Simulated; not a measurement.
# TiKS2, B3LYP: a self-consistent calculation at fixed positions

Program: an electronic-structure code (development build), plane waves with its own PAW datasets. The cell is a known structure type with other elements put in, at an estimated volume. It was generated, and needn't be a real material.

## Input

Lengths are in Å, energies in eV and positions fractional. Keys for the starting density, mixing and convergence are left out.

```yaml
crystal:
  lattice:
    - [1.851315, 3.206569, 0.0]
    - [-1.851315, 3.206569, 0.0]
    - [-1.851315, 1.068853, 7.322005]
  atoms:
    - { symbol: Ti, position: [0.0, 0.0, 0.0] }
    - { symbol: K, position: [0.5, 0.0, 0.5] }
    - { symbol: S, position: [0.274, 0.452, 0.822] }
    - { symbol: S, position: [0.726, 0.548, 0.178] }
kpoints:
  mp_grid: { grid: [3, 4, 2], shift: [0, 0, 0] }
magnetization:
  spin_polarized: false
scf:
  occupations: { method: fermi_dirac }
hamiltonian:
  pseudopotentials: { kind: paw }
  xc: b3lyp
basis:
  ecutwfc: 420
```

## Result

The hybrid ran on the mesh above. Its free energy and density were then corrected to a 6×6×3 mesh, by adding the change that a BLYP run showed between the two meshes.

- Free energy: -5868.2846 eV per cell, -1467.0711 eV per atom (its zero depends on the PAW datasets)
- Valence electrons: 33
- k-points at the start of the run: 14
- Spin: not polarised

Electrons near each atom are the smooth valence density's integral over a sphere (radii in Å: Ti 1.40, K 1.40, S 1.32). The spheres may overlap, only waves up to 11 Å⁻¹ are summed, and the values aren't ionic charges.

| Atom | Electrons |
|---|---|
| Ti 1 | 10.82 |
| K 2 | 7.86 |
| S 3 | 5.47 |
| S 4 | 5.47 |

Long-wave Fourier components of the smooth valence density, as its integral over the cell times exp(-iG·r), in electrons:

| h k l | d, Å | Re | Im |
|---|---|---|---|
| 0 0 1 | 7.322 | 7.55 | 0.00 |
| 0 0 2 | 3.661 | 9.57 | 0.00 |
| 0 1 1 | 3.173 | 1.32 | 0.00 |
| 1 1 0 | 3.173 | 1.35 | 0.00 |
| 1 0 0 | 3.173 | 1.32 | 0.00 |
| 1 0 -1 | 3.078 | 7.12 | 0.00 |
| 0 1 0 | 3.078 | 7.10 | 0.00 |
| 1 1 1 | 3.078 | 7.18 | 0.00 |
| 1 1 -1 | 2.769 | 15.2 | 0.00 |
| 0 1 2 | 2.769 | 15.3 | 0.00 |
| 1 0 1 | 2.769 | 15.3 | 0.00 |
| 1 0 -2 | 2.590 | -0.70 | 0.00 |
| 1 1 2 | 2.590 | -0.62 | 0.00 |
| 0 1 -1 | 2.590 | -0.75 | 0.00 |

This state isn't known to be the ground state.
